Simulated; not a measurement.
# Si4O8H4W, PBE: a self-consistent calculation at fixed positions

Program: an electronic-structure code (development build), plane waves with its own PAW datasets. The cell is a crystal's, with a point defect. It was generated, and needn't be a real material.

## Input

Lengths are in Å, energies in eV and positions fractional. Keys for the starting density, mixing and convergence are left out.

```yaml
crystal:
  lattice:
    - [10.133867, -0.074649, -0.078317]
    - [-0.022674, 3.102504, 0.008929]
    - [-0.036182, 0.013582, 4.493463]
  atoms:
    - { symbol: Si, position: [0.357827, 0.244314, 0.543494] }
    - { symbol: Si, position: [0.148408, 0.757199, 0.049195] }
    - { symbol: Si, position: [0.85343, 0.248841, 0.952266] }
    - { symbol: Si, position: [0.642659, 0.753424, 0.446431] }
    - { symbol: O, position: [0.193742, 0.25325, 0.298085] }
    - { symbol: O, position: [0.305063, 0.746054, 0.799202] }
    - { symbol: O, position: [0.695266, 0.245764, 0.203572] }
    - { symbol: O, position: [0.806002, 0.749747, 0.702781] }
    - { symbol: O, position: [0.442862, 0.76138, 0.305106] }
    - { symbol: O, position: [0.054883, 0.255795, 0.803556] }
    - { symbol: O, position: [0.94447, 0.751358, 0.196944] }
    - { symbol: O, position: [0.557701, 0.248951, 0.688465] }
    - { symbol: H, position: [0.424189, 0.757619, 0.093329] }
    - { symbol: H, position: [0.076347, 0.254754, 0.594256] }
    - { symbol: H, position: [0.922016, 0.751054, 0.407383] }
    - { symbol: H, position: [0.577579, 0.247691, 0.90579] }
    - { symbol: W, position: [0.342227, 0.29668, 0.054939] }
kpoints:
  mp_grid: { grid: [2, 6, 4], shift: [0.5, 0.5, 0.0] }
magnetization:
  spin_polarized: false
scf:
  occupations: { method: fermi_dirac }
  lower_state_search: "off"
hamiltonian:
  pseudopotentials: { kind: paw }
  xc: pbe
basis:
  ecutwfc: 420
```

## Result

- Free energy: -17514.9503 eV per cell, -1030.2912 eV per atom (its zero depends on the PAW datasets)
- Energy extrapolated to zero smearing: -17514.8346 eV per cell
- Valence electrons: 82
- k-points at the start of the run: 24
- Spin: not polarised

Electrons near each atom are the smooth valence density's integral over a sphere (radii in Å: Si 1.40, O 0.95, H 0.66, W 1.40). The spheres may overlap, only waves up to 11 Å⁻¹ are summed, and the values aren't ionic charges.

| Atom | Electrons |
|---|---|
| Si 1 | 4.65 |
| Si 2 | 4.16 |
| Si 3 | 3.72 |
| Si 4 | 3.76 |
| O 5 | 5.90 |
| O 6 | 5.99 |
| O 7 | 5.71 |
| O 8 | 5.70 |
| O 9 | 6.01 |
| O 10 | 5.86 |
| O 11 | 5.85 |
| O 12 | 5.86 |
| H 13 | 1.24 |
| H 14 | 1.05 |
| H 15 | 1.03 |
| H 16 | 0.99 |
| W 17 | 14.36 |

Long-wave Fourier components of the smooth valence density, as its integral over the cell times exp(-iG·r), in electrons:

| h k l | d, Å | Re | Im |
|---|---|---|---|
| 1 0 0 | 10.132 | -7.23 | -11.0 |
| 2 0 0 | 5.066 | -5.33 | 10.1 |
| 0 0 1 | 4.493 | 9.49 | -3.74 |
| 1 0 -1 | 4.131 | 4.77 | -9.87 |
| 1 0 1 | 4.084 | -1.03 | -5.90 |
| 2 0 -1 | 3.388 | -5.63 | 6.16 |
| 3 0 0 | 3.377 | 8.47 | -1.34 |
| 2 0 1 | 3.336 | -1.43 | 8.42 |
| 0 1 0 | 3.102 | -2.00 | -7.65 |
| 1 -1 0 | 2.978 | 6.61 | -1.99 |
| 1 1 0 | 2.954 | -5.24 | 6.04 |
| 3 0 -1 | 2.720 | 11.0 | 1.05 |
| 3 0 1 | 2.679 | 9.94 | -3.11 |
| 2 -1 0 | 2.663 | 15.2 | -3.99 |

This state isn't known to be the ground state.
